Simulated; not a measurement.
# N8Ge6, a composed functional: a self-consistent calculation at fixed positions

Program: an electronic-structure code (development build), plane waves with its own PAW datasets. The cell matches entry 1532511 of the Crystallography Open Database, at 0.962 times its volume per atom.

## Input

Lengths are in Å, energies in eV and positions fractional. Keys for the starting density, mixing and convergence are left out.

```yaml
crystal:
  lattice:
    - [-3.38804111, 3.38804111, 3.38804111]
    - [3.38804111, -3.38804111, 3.38804111]
    - [3.38804111, 3.38804111, -3.38804111]
  atoms:
    - { symbol: "N", position: [0.5552, 0.5552, 0.5552] }
    - { symbol: "N", position: [0.4448, 0.5, 0.0] }
    - { symbol: "N", position: [0.5, 0.0, 0.9448] }
    - { symbol: "N", position: [0.0, 0.4448, 0.5] }
    - { symbol: "N", position: [0.9448, 0.5, 0.0] }
    - { symbol: "N", position: [0.0552, 0.0552, 0.0552] }
    - { symbol: "N", position: [0.0, 0.9448, 0.5] }
    - { symbol: "N", position: [0.5, 0.0, 0.4448] }
    - { symbol: Ge, position: [0.25, 0.125, 0.875] }
    - { symbol: Ge, position: [0.875, 0.25, 0.125] }
    - { symbol: Ge, position: [0.75, 0.375, 0.625] }
    - { symbol: Ge, position: [0.625, 0.75, 0.375] }
    - { symbol: Ge, position: [0.125, 0.875, 0.25] }
    - { symbol: Ge, position: [0.375, 0.625, 0.75] }
kpoints:
  mp_grid: { grid: [4, 4, 4], shift: [0.5, 0.5, 0.5] }
magnetization:
  spin_polarized: false
scf:
  occupations: { method: fermi_dirac }
  lower_state_search: "off"
hamiltonian:
  pseudopotentials: { kind: paw }
  xc: { exchange: { pbe: 0.88, slater: 0.12 }, correlation: lyp }
basis:
  ecutwfc: 420
```

## Result

- Free energy: -28745.3192 eV per cell, -2053.2371 eV per atom (its zero depends on the PAW datasets)
- Energy extrapolated to zero smearing: -28745.3192 eV per cell
- Valence electrons: 124
- k-points at the start of the run: 6
- Spin: not polarised

Electrons near each atom are the smooth valence density's integral over a sphere (radii in Å: N 1.02, Ge 1.40). The spheres may overlap, only waves up to 11 Å⁻¹ are summed, and the values aren't ionic charges.

| Atom | Electrons |
|---|---|
| N 1 | 5.19 |
| N 2 | 5.19 |
| N 3 | 5.19 |
| N 4 | 5.19 |
| N 5 | 5.19 |
| N 6 | 5.19 |
| N 7 | 5.19 |
| N 8 | 5.19 |
| Ge 9 | 14.40 |
| Ge 10 | 14.40 |
| Ge 11 | 14.40 |
| Ge 12 | 14.40 |
| Ge 13 | 14.40 |
| Ge 14 | 14.40 |

Long-wave Fourier components of the smooth valence density, as its integral over the cell times exp(-iG·r), in electrons:

| h k l | d, Å | Re | Im |
|---|---|---|---|
| 0 1 1 | 2.766 | 16.5 | -30.0 |
| 0 1 -2 | 2.766 | 16.5 | -30.0 |
| 1 0 1 | 2.766 | 16.5 | -30.0 |
| 1 0 -2 | 2.766 | -16.5 | 30.0 |
| 1 -2 0 | 2.766 | 16.5 | -30.0 |
| 1 -2 1 | 2.766 | -16.5 | 30.0 |
| 2 -1 0 | 2.766 | -16.5 | -30.0 |
| 2 -1 -1 | 2.766 | -16.5 | -30.0 |
| 0 2 -1 | 2.766 | -16.5 | -30.0 |
| 1 1 0 | 2.766 | 16.5 | -30.0 |
| 1 1 -2 | 2.766 | -16.5 | 30.0 |
| 2 0 -1 | 2.766 | 16.5 | 30.0 |
| 0 0 2 | 2.396 | 3.34 | 0.00 |
| 0 2 0 | 2.396 | 3.34 | 0.00 |

This state isn't known to be the ground state.
